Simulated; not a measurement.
# CaB2Si2, PBE: a self-consistent calculation at fixed positions

Program: an electronic-structure code (development build), plane waves with its own PAW datasets. The cell is a known structure type with other elements put in, at an estimated volume. It was generated, and needn't be a real material.

## Input

Lengths are in Å, energies in eV and positions fractional. Keys for the starting density, mixing and convergence are left out.

```yaml
crystal:
  lattice:
    - [0.0, 3.904556, 0.0]
    - [3.904556, 0.0, 0.0]
    - [1.952278, 1.952278, -4.5282]
  atoms:
    - { symbol: Ca, position: [0.0, 0.0, 0.0] }
    - { symbol: B, position: [0.75, 0.25, 0.5] }
    - { symbol: B, position: [0.25, 0.75, 0.5] }
    - { symbol: Si, position: [0.362, 0.362, 0.276] }
    - { symbol: Si, position: [0.638, 0.638, 0.724] }
kpoints:
  mp_grid: { grid: [5, 5, 4], shift: [0.0, 0.0, 0.0] }
magnetization:
  spin_polarized: false
scf:
  occupations: { method: fermi_dirac }
  lower_state_search: "off"
hamiltonian:
  pseudopotentials: { kind: paw }
  xc: pbe
basis:
  ecutwfc: 420
```

## Result

- Free energy: -3399.2446 eV per cell, -679.8489 eV per atom (its zero depends on the PAW datasets)
- Energy extrapolated to zero smearing: -3399.2101 eV per cell
- Valence electrons: 24
- k-points at the start of the run: 33
- Spin: not polarised

Electrons near each atom are the smooth valence density's integral over a sphere (radii in Å: Ca 1.40, B 1.15, Si 1.40). The spheres may overlap, only waves up to 11 Å⁻¹ are summed, and the values aren't ionic charges.

| Atom | Electrons |
|---|---|
| Ca 1 | 8.58 |
| B 2 | 2.73 |
| B 3 | 2.73 |
| Si 4 | 3.66 |
| Si 5 | 3.66 |

Long-wave Fourier components of the smooth valence density, as its integral over the cell times exp(-iG·r), in electrons:

| h k l | d, Å | Re | Im |
|---|---|---|---|
| 0 0 1 | 4.528 | 2.34 | 0.00 |
| 0 1 0 | 3.586 | 4.32 | 0.00 |
| 0 1 1 | 3.586 | 4.32 | 0.00 |
| 1 0 0 | 3.586 | 4.32 | 0.00 |
| 1 0 1 | 3.586 | 4.32 | 0.00 |
| 1 1 1 | 2.761 | 4.36 | 0.00 |
| 1 -1 0 | 2.761 | 4.36 | 0.00 |
| 0 1 2 | 2.388 | 5.22 | 0.00 |
| 0 1 -1 | 2.388 | 5.22 | 0.00 |
| 1 0 2 | 2.388 | 5.22 | 0.00 |
| 1 0 -1 | 2.388 | 5.22 | 0.00 |
| 1 1 0 | 2.357 | 5.96 | 0.00 |
| 1 1 2 | 2.357 | 5.97 | 0.00 |
| 1 -1 1 | 2.357 | 5.97 | 0.00 |

This state isn't known to be the ground state.
